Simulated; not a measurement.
# Sn2Ca6H4, r2SCAN with spin-orbit coupling: a self-consistent calculation at fixed positions

Program: an electronic-structure code (development build), plane waves with its own PAW datasets. The cell is a known structure type with other elements put in, then strained and with its atoms displaced. It was generated, and needn't be a real material.

## Input

Lengths are in Å, energies in eV and positions fractional. Keys for the starting density, mixing and convergence are left out.

```yaml
crystal:
  lattice:
    - [4.383415, 5.616351, 0.0417]
    - [4.434577, -5.656214, 0.059023]
    - [-0.059227, 0.007937, -5.256713]
  atoms:
    - { symbol: Sn, position: [0.702131, 0.305067, 0.761932] }
    - { symbol: Sn, position: [0.316011, 0.693881, 0.247287] }
    - { symbol: Ca, position: [0.097478, 0.844427, 0.734073] }
    - { symbol: Ca, position: [0.891156, 0.110282, 0.267803] }
    - { symbol: Ca, position: [0.611132, 0.779251, 0.770415] }
    - { symbol: Ca, position: [0.404798, 0.189375, 0.225117] }
    - { symbol: Ca, position: [0.804983, 0.615937, 0.271601] }
    - { symbol: Ca, position: [0.163779, 0.372276, 0.762447] }
    - { symbol: H, position: [0.146531, 0.159283, 0.996231] }
    - { symbol: H, position: [0.852768, 0.84297, 0.452229] }
    - { symbol: H, position: [0.834346, 0.822514, 0.00437] }
    - { symbol: H, position: [0.155921, 0.157957, 0.522184] }
kpoints:
  mp_grid: { grid: [3, 3, 4], shift: [0.5, 0.5, 0.0] }
magnetization:
  noncollinear: true
  spin_orbit: true
scf:
  occupations: { method: fermi_dirac }
hamiltonian:
  pseudopotentials: { kind: paw_fr }
  xc: r2scan
basis:
  ecutwfc: 500
```

## Result

- Free energy: -23054.7763 eV per cell, -1921.2314 eV per atom (its zero depends on the PAW datasets)
- Energy extrapolated to zero smearing: -23054.7707 eV per cell
- Valence electrons: 92
- k-points at the start of the run: 19
- Spin: spinor wavefunctions, with every site's spin moment under 0.01 μB

Electrons near each atom are the smooth valence density's integral over a sphere (radii in Å: Sn 1.40, Ca 1.40, H 0.66). The spheres may overlap, only waves up to 11 Å⁻¹ are summed, and the values aren't ionic charges.

| Atom | Electrons |
|---|---|
| Sn 1 | 12.30 |
| Sn 2 | 12.29 |
| Ca 3 | 8.40 |
| Ca 4 | 8.44 |
| Ca 5 | 8.46 |
| Ca 6 | 8.39 |
| Ca 7 | 8.57 |
| Ca 8 | 8.53 |
| H 9 | 0.72 |
| H 10 | 0.75 |
| H 11 | 0.73 |
| H 12 | 0.71 |

Long-wave Fourier components of the smooth valence density, as its integral over the cell times exp(-iG·r), in electrons:

| h k l | d, Å | Re | Im |
|---|---|---|---|
| 0 1 0 | 6.975 | -2.83 | 1.67 |
| 1 0 0 | 6.914 | 0.80 | 2.44 |
| 1 -1 0 | 5.636 | -2.02 | 0.38 |
| 0 0 1 | 5.256 | 1.25 | -0.11 |
| 1 1 0 | 4.408 | 9.00 | -1.14 |
| 0 1 -1 | 4.238 | -6.85 | 0.77 |
| 1 0 -1 | 4.217 | 3.51 | -3.77 |
| 0 1 1 | 4.158 | 5.70 | -4.18 |
| 1 0 1 | 4.152 | -9.71 | 2.19 |
| 1 -1 1 | 3.849 | 0.84 | -0.52 |
| 1 -1 -1 | 3.838 | -1.52 | 1.97 |
| 0 2 0 | 3.487 | -26.9 | -2.57 |
| 1 -2 0 | 3.468 | 10.5 | -2.27 |
| 2 0 0 | 3.457 | -16.1 | -0.06 |

This state isn't known to be the ground state.
